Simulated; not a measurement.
# GdRh3B2, PBE +U: a self-consistent calculation at fixed positions

Program: an electronic-structure code (development build), plane waves with its own PAW datasets. The cell is a known structure type with other elements put in, at an estimated volume. It was generated, and needn't be a real material.

## Input

Lengths are in Å, energies in eV and positions fractional. Keys for the starting density, mixing and convergence are left out.

```yaml
crystal:
  lattice:
    - [2.72346736, 4.70176835, 0.0]
    - [2.72346736, -4.70176835, 0.0]
    - [0.01923359, 0.0, -3.14834446]
  atoms:
    - { symbol: Gd, position: [0.0, 0.0, 0.0] }
    - { symbol: Rh, position: [0.5, 0.5, 0.5] }
    - { symbol: Rh, position: [0.5, 0.0, 0.5] }
    - { symbol: Rh, position: [0.0, 0.5, 0.5] }
    - { symbol: B, position: [0.336, 0.664, 0.0] }
    - { symbol: B, position: [0.664, 0.336, 0.0] }
kpoints:
  mp_grid: { grid: [4, 4, 6], shift: [0.5, 0.5, 0.0] }
magnetization:
  spin_polarized: true
scf:
  occupations: { method: fermi_dirac, width: 0.0163 }
hamiltonian:
  pseudopotentials: { kind: paw }
  xc: pbe
  hubbard:
    projectors: all-electron-ortho-atomic
    sites: [{ species: Gd, l: f, u_eff: 2.46 }]
basis:
  ecutwfc: 420
```

## Result

- Free energy: -28856.8046 eV per cell, -4809.4674 eV per atom (its zero depends on the PAW datasets)
- Energy extrapolated to zero smearing: -28856.8037 eV per cell
- Valence electrons: 75
- k-points at the start of the run: 32
- Spin: collinear
- Total spin moment of the cell: about 7.0 μB

Electrons near each atom are the smooth valence density's integral over a sphere (radii in Å: Gd 1.40, Rh 1.40, B 1.15). The spheres may overlap, only waves up to 11 Å⁻¹ are summed, and the values aren't ionic charges. The spin moments are the program's own, from other spheres that don't overlap.

| Atom | Electrons | Spin moment, μB |
|---|---|---|
| Gd 1 | 15.76 | 7.06 |
| Rh 2 | 16.64 | -0.04 |
| Rh 3 | 16.59 | -0.04 |
| Rh 4 | 16.59 | -0.04 |
| B 5 | 2.95 | -0.01 |
| B 6 | 2.95 | -0.01 |

Eigenvalues of the Hubbard occupation matrices (spin up; spin down):

- Gd 1 4f: 1.00 1.00 1.00 1.00 1.00 1.00 1.00; 0.01 0.01 0.01 0.01 0.01 0.01 0.01

Long-wave Fourier components of the smooth valence density, as its integral over the cell times exp(-iG·r), in electrons:

| h k l | d, Å | Re | Im |
|---|---|---|---|
| 0 1 0 | 4.713 | -2.24 | 0.00 |
| 1 0 0 | 4.713 | -2.24 | 0.00 |
| 1 -1 0 | 4.702 | -2.05 | 0.00 |
| 0 0 1 | 3.148 | -19.6 | 0.00 |
| 1 1 0 | 2.723 | 1.75 | 0.00 |
| 1 -2 0 | 2.717 | 1.76 | 0.00 |
| 2 -1 0 | 2.717 | 1.76 | 0.00 |
| 0 1 1 | 2.624 | 17.5 | 0.00 |
| 1 0 1 | 2.624 | 17.5 | 0.00 |
| 1 -1 1 | 2.616 | 17.5 | 0.00 |
| 1 -1 -1 | 2.616 | 17.5 | 0.00 |
| 0 1 -1 | 2.612 | 17.4 | 0.00 |
| 1 0 -1 | 2.612 | 17.4 | 0.00 |
| 0 2 0 | 2.357 | 32.3 | 0.00 |

This state isn't known to be the ground state.
